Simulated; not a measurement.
# PtRuF6, r2SCAN: a self-consistent calculation at fixed positions

Program: an electronic-structure code (development build), plane waves with its own PAW datasets. The cell is a known structure type with other elements put in, then strained and with its atoms displaced. It was generated, and needn't be a real material.

## Input

Lengths are in Å, energies in eV and positions fractional. Keys for the starting density, mixing and convergence are left out.

```yaml
crystal:
  lattice:
    - [5.164425, -0.08378, 0.062998]
    - [-2.654768, 4.421934, -0.030086]
    - [0.10637, -2.918524, 4.724937]
  atoms:
    - { symbol: Pt, position: [0.007569, 0.994401, 0.965296] }
    - { symbol: Ru, position: [0.533086, 0.051838, 0.503751] }
    - { symbol: F, position: [0.206859, 0.889266, 0.783022] }
    - { symbol: F, position: [0.913604, 0.132298, 0.739853] }
    - { symbol: F, position: [0.654231, 0.554126, 0.780688] }
    - { symbol: F, position: [0.779953, 0.141024, 0.254997] }
    - { symbol: F, position: [0.173675, 0.909538, 0.210482] }
    - { symbol: F, position: [0.392547, 0.503624, 0.248579] }
kpoints:
  mp_grid: { grid: [4, 5, 4], shift: [0.0, 0.0, 0.0] }
magnetization:
  spin_polarized: false
scf:
  occupations: { method: tetrahedron }
  lower_state_search: "off"
hamiltonian:
  pseudopotentials: { kind: paw }
  xc: r2scan
basis:
  ecutwfc: 500
```

## Result

- Free energy: -23275.4517 eV per cell, -2909.4315 eV per atom (its zero depends on the PAW datasets)
- Valence electrons: 76
- k-points at the start of the run: 42
- Spin: not polarised

Electrons near each atom are the smooth valence density's integral over a sphere (radii in Å: Pt 1.40, Ru 1.40, F 0.96). The spheres may overlap, only waves up to 11 Å⁻¹ are summed, and the values aren't ionic charges.

| Atom | Electrons |
|---|---|
| Pt 1 | 19.17 |
| Ru 2 | 15.07 |
| F 3 | 7.27 |
| F 4 | 6.78 |
| F 5 | 6.89 |
| F 6 | 6.81 |
| F 7 | 6.77 |
| F 8 | 6.71 |

Long-wave Fourier components of the smooth valence density, as its integral over the cell times exp(-iG·r), in electrons:

| h k l | d, Å | Re | Im |
|---|---|---|---|
| 0 0 1 | 4.725 | 4.63 | 3.07 |
| 1 -1 0 | 4.273 | 5.29 | -3.08 |
| 1 0 0 | 4.214 | 4.25 | 0.90 |
| 0 1 -1 | 4.182 | 5.09 | 3.31 |
| 1 -1 1 | 3.842 | 29.8 | 2.30 |
| 0 1 0 | 3.727 | 28.7 | -3.06 |
| 1 0 -1 | 3.693 | 28.0 | -11.4 |
| 1 0 1 | 2.785 | 13.8 | 1.61 |
| 1 -1 -1 | 2.759 | 13.6 | -7.72 |
| 0 1 -2 | 2.753 | 13.9 | -3.17 |
| 2 -1 0 | 2.581 | 1.00 | -0.72 |
| 1 -2 1 | 2.577 | 3.97 | 2.57 |
| 1 1 -1 | 2.506 | 5.69 | -5.55 |
| 1 -1 2 | 2.423 | -1.68 | 2.33 |

This state isn't known to be the ground state.
